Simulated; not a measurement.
# Fe2As2Mn2, a composed functional: a self-consistent calculation at fixed positions

Program: an electronic-structure code (development build), plane waves with its own PAW datasets. The cell matches entry 1526827 of the Crystallography Open Database, at 0.974 times its volume per atom.

## Input

Lengths are in Å, energies in eV and positions fractional. Keys for the starting density, mixing and convergence are left out.

```yaml
crystal:
  lattice:
    - [3.70971198, 0.0, 0.0]
    - [0.0, 3.70971198, 0.0]
    - [0.0, 0.0, 5.94154543]
  atoms:
    - { symbol: Fe, position: [0.0, 0.0, 0.0] }
    - { symbol: Fe, position: [0.5, 0.5, 0.0] }
    - { symbol: As, position: [0.0, 0.5, 0.746] }
    - { symbol: As, position: [0.5, 0.0, 0.254] }
    - { symbol: Mn, position: [0.0, 0.5, 0.3293] }
    - { symbol: Mn, position: [0.5, 0.0, 0.6707] }
kpoints:
  mp_grid: { grid: [5, 5, 3], shift: [0.5, 0.5, 0.5] }
magnetization:
  spin_polarized: false
scf:
  occupations: { method: fermi_dirac, width: 0.0591 }
  lower_state_search: "off"
hamiltonian:
  pseudopotentials: { kind: paw }
  xc: { exchange: { pbe: 0.78, rpbe: 0.22 }, correlation: pbe }
basis:
  ecutwfc: 420
```

## Result

- Free energy: -26476.9937 eV per cell, -4412.8323 eV per atom (its zero depends on the PAW datasets)
- Energy extrapolated to zero smearing: -26476.9340 eV per cell
- Valence electrons: 92
- k-points at the start of the run: 12
- Spin: not polarised

Electrons near each atom are the smooth valence density's integral over a sphere (radii in Å: Fe 1.40, As 1.40, Mn 1.40). The spheres may overlap, only waves up to 11 Å⁻¹ are summed, and the values aren't ionic charges.

| Atom | Electrons |
|---|---|
| Fe 1 | 16.21 |
| Fe 2 | 16.21 |
| As 3 | 14.53 |
| As 4 | 14.53 |
| Mn 5 | 14.45 |
| Mn 6 | 14.45 |

Long-wave Fourier components of the smooth valence density, as its integral over the cell times exp(-iG·r), in electrons:

| h k l | d, Å | Re | Im |
|---|---|---|---|
| 0 0 1 | 5.941 | 15.6 | 0.00 |
| 0 1 1 | 3.147 | 0.00 | -1.84 |
| 0 1 -1 | 3.147 | 0.00 | 1.84 |
| 1 0 1 | 3.147 | 0.00 | 1.84 |
| 1 0 -1 | 3.147 | 0.00 | -1.84 |
| 0 0 2 | 2.971 | -8.30 | 0.00 |
| 1 1 0 | 2.623 | -16.2 | 0.00 |
| 1 -1 0 | 2.623 | -16.2 | 0.00 |
| 1 1 1 | 2.400 | 28.5 | 0.00 |
| 1 1 -1 | 2.400 | 28.5 | 0.00 |
| 1 -1 1 | 2.400 | 28.5 | 0.00 |
| 1 -1 -1 | 2.400 | 28.5 | 0.00 |
| 0 1 2 | 2.319 | 0.00 | -13.6 |
| 0 1 -2 | 2.319 | 0.00 | 13.6 |

This state isn't known to be the ground state.
